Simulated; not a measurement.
# Br6Ru2, a composed functional: a self-consistent calculation at fixed positions

Program: an electronic-structure code (development build), plane waves with its own PAW datasets. The cell matches entry 1535293 of the Crystallography Open Database, at 0.989 times its volume per atom.

## Input

Lengths are in Å, energies in eV and positions fractional. Keys for the starting density, mixing and convergence are left out.

```yaml
crystal:
  lattice:
    - [6.49729554, 0.0, 0.0]
    - [-3.24864777, 5.62681834, 0.0]
    - [0.0, 0.0, 5.86325753]
  atoms:
    - { symbol: Br, position: [0.31, 0.0, 0.25] }
    - { symbol: Br, position: [0.31, 0.31, 0.75] }
    - { symbol: Br, position: [0.0, 0.31, 0.25] }
    - { symbol: Br, position: [0.69, 0.0, 0.75] }
    - { symbol: Br, position: [0.69, 0.69, 0.25] }
    - { symbol: Br, position: [0.0, 0.69, 0.75] }
    - { symbol: Ru, position: [0.0, 0.0, 0.0] }
    - { symbol: Ru, position: [0.0, 0.0, 0.5] }
kpoints:
  mp_grid: { grid: [3, 3, 3], shift: [0.0, 0.0, 0.0] }
magnetization:
  spin_polarized: false
scf:
  occupations: { method: fermi_dirac }
  lower_state_search: "off"
hamiltonian:
  pseudopotentials: { kind: paw }
  xc:
    exchange: { pbe: { weight: 1.0, kappa: 1.153, mu: 0.2042 } }
    correlation: pbe
basis:
  ecutwfc: 420
```

## Result

- Free energy: -28415.5063 eV per cell, -3551.9383 eV per atom (its zero depends on the PAW datasets)
- Energy extrapolated to zero smearing: -28415.3991 eV per cell
- Valence electrons: 74
- k-points at the start of the run: 6
- Spin: not polarised

Electrons near each atom are the smooth valence density's integral over a sphere (radii in Å: Br 1.40, Ru 1.40). The spheres may overlap, only waves up to 11 Å⁻¹ are summed, and the values aren't ionic charges.

| Atom | Electrons |
|---|---|
| Br 1 | 6.13 |
| Br 2 | 6.13 |
| Br 3 | 6.13 |
| Br 4 | 6.13 |
| Br 5 | 6.13 |
| Br 6 | 6.13 |
| Ru 7 | 15.20 |
| Ru 8 | 15.20 |

Long-wave Fourier components of the smooth valence density, as its integral over the cell times exp(-iG·r), in electrons:

| h k l | d, Å | Re | Im |
|---|---|---|---|
| 0 1 0 | 5.627 | 30.0 | 0.00 |
| 1 0 0 | 5.627 | 30.0 | 0.00 |
| 1 -1 0 | 5.627 | 30.0 | 0.00 |
| 1 1 0 | 3.249 | 11.1 | 0.00 |
| 1 -2 0 | 3.249 | 11.1 | 0.00 |
| 2 -1 0 | 3.249 | 11.1 | 0.00 |
| 0 0 2 | 2.932 | 2.42 | 0.00 |
| 1 1 1 | 2.842 | -12.8 | 0.00 |
| 1 1 -1 | 2.842 | 12.8 | 0.00 |
| 1 -2 1 | 2.842 | -12.8 | 0.00 |
| 1 -2 -1 | 2.842 | 12.8 | 0.00 |
| 2 -1 1 | 2.842 | 12.8 | 0.00 |
| 2 -1 -1 | 2.842 | -12.8 | 0.00 |
| 0 2 0 | 2.813 | 15.3 | 0.00 |

This state isn't known to be the ground state.
